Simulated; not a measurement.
# Mg2Sb2Ba, a composed functional: a self-consistent calculation at fixed positions

Program: an electronic-structure code (development build), plane waves with its own PAW datasets. The cell is strained, with displaced atoms. It was generated, and needn't be a real material.

## Input

Lengths are in Å, energies in eV and positions fractional. Keys for the starting density, mixing and convergence are left out.

```yaml
crystal:
  lattice:
    - [2.367208, 4.189129, -0.008065]
    - [-2.318386, 4.160941, 0.040494]
    - [-0.08246, 0.031793, 8.328829]
  atoms:
    - { symbol: Mg, position: [0.346434, 0.330678, 0.617836] }
    - { symbol: Mg, position: [0.718037, 0.651838, 0.382998] }
    - { symbol: Sb, position: [0.387114, 0.317777, 0.280371] }
    - { symbol: Sb, position: [0.683478, 0.662355, 0.72881] }
    - { symbol: Ba, position: [0.034483, 0.969735, 0.963592] }
kpoints:
  mp_grid: { grid: [5, 5, 2], shift: [0.0, 0.0, 0.0] }
magnetization:
  spin_polarized: false
scf:
  occupations: { method: fermi_dirac }
  lower_state_search: "off"
hamiltonian:
  pseudopotentials: { kind: paw }
  xc: { exchange: pbe, correlation: pbe }
basis:
  ecutwfc: 420
```

## Result

- Free energy: -22769.7829 eV per cell, -4553.9566 eV per atom (its zero depends on the PAW datasets)
- Energy extrapolated to zero smearing: -22769.7810 eV per cell
- Valence electrons: 60
- k-points at the start of the run: 26
- Spin: not polarised

Electrons near each atom are the smooth valence density's integral over a sphere (radii in Å: Mg 1.40, Sb 1.40, Ba 1.40). The spheres may overlap, only waves up to 11 Å⁻¹ are summed, and the values aren't ionic charges.

| Atom | Electrons |
|---|---|
| Mg 1 | 8.91 |
| Mg 2 | 8.89 |
| Sb 3 | 13.23 |
| Sb 4 | 13.29 |
| Ba 5 | 7.36 |

Long-wave Fourier components of the smooth valence density, as its integral over the cell times exp(-iG·r), in electrons:

| h k l | d, Å | Re | Im |
|---|---|---|---|
| 0 0 1 | 8.327 | -10.2 | 2.01 |
| 1 1 0 | 4.175 | -13.1 | 2.73 |
| 0 0 2 | 4.164 | -14.9 | 3.67 |
| 1 0 0 | 4.106 | -13.9 | 3.05 |
| 0 1 0 | 4.065 | -13.7 | -0.10 |
| 1 1 1 | 3.744 | 22.6 | -2.56 |
| 1 1 -1 | 3.720 | 2.29 | -1.12 |
| 1 0 -1 | 3.704 | 17.6 | -4.56 |
| 0 1 1 | 3.684 | 2.43 | 2.13 |
| 1 0 1 | 3.663 | 4.27 | 0.81 |
| 0 1 -1 | 3.622 | 21.3 | 1.49 |
| 1 1 2 | 2.960 | 15.7 | -0.65 |
| 1 0 -2 | 2.944 | 20.0 | -5.40 |
| 0 1 2 | 2.940 | 2.80 | 1.41 |

This state isn't known to be the ground state.
